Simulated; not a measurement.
# Pa, PBEsol: a self-consistent calculation at fixed positions

Program: an electronic-structure code (development build), plane waves with its own PAW datasets. The cell is a known structure type with other elements put in, then strained and with its atoms displaced. It was generated, and needn't be a real material.

## Input

Lengths are in Å, energies in eV and positions fractional. Keys for the starting density, mixing and convergence are left out.

```yaml
crystal:
  lattice:
    - [-0.007707, 2.383931, 2.374802]
    - [2.383882, -0.020065, 2.387159]
    - [2.381927, 2.394333, -0.018109]
  atoms:
    - { symbol: Pa, position: [0.030144, 0.975725, 0.992673] }
kpoints:
  mp_grid: { grid: [6, 6, 6], shift: [0.5, 0.5, 0.5] }
magnetization:
  spin_polarized: false
scf:
  occupations: { method: gaussian, width: 0.1573 }
  lower_state_search: "off"
hamiltonian:
  pseudopotentials: { kind: paw }
  xc: pbesol
basis:
  ecutwfc: 420
```

## Result

- Free energy: -13466.7576 eV per cell, -13466.7576 eV per atom (its zero depends on the PAW datasets)
- Energy extrapolated to zero smearing: -13466.7454 eV per cell
- Valence electrons: 13
- k-points at the start of the run: 108
- Spin: not polarised

Electrons near each atom are the smooth valence density's integral over a sphere (radii in Å: Pa 1.40). The spheres may overlap, only waves up to 11 Å⁻¹ are summed, and the values aren't ionic charges.

| Atom | Electrons |
|---|---|
| Pa 1 | 9.85 |

Long-wave Fourier components of the smooth valence density, as its integral over the cell times exp(-iG·r), in electrons:

| h k l | d, Å | Re | Im |
|---|---|---|---|
| 0 1 0 | 2.775 | 3.94 | 0.60 |
| 0 0 1 | 2.772 | 3.97 | 0.18 |
| 1 0 0 | 2.756 | 3.85 | -0.74 |
| 1 1 1 | 2.744 | 3.85 | 0.04 |
| 1 0 1 | 2.399 | 2.79 | -0.40 |
| 1 1 0 | 2.390 | 2.79 | -0.10 |
| 0 1 1 | 2.387 | 2.73 | 0.55 |
| 0 1 -1 | 1.704 | 0.81 | 0.09 |
| 1 -1 0 | 1.695 | 0.74 | -0.27 |
| 1 0 -1 | 1.691 | 0.76 | -0.18 |
| 1 1 2 | 1.689 | 0.78 | 0.04 |
| 1 2 1 | 1.687 | 0.77 | 0.12 |
| 2 1 1 | 1.682 | 0.75 | -0.14 |
| 1 -1 1 | 1.452 | 0.10 | -0.03 |

This state isn't known to be the ground state.
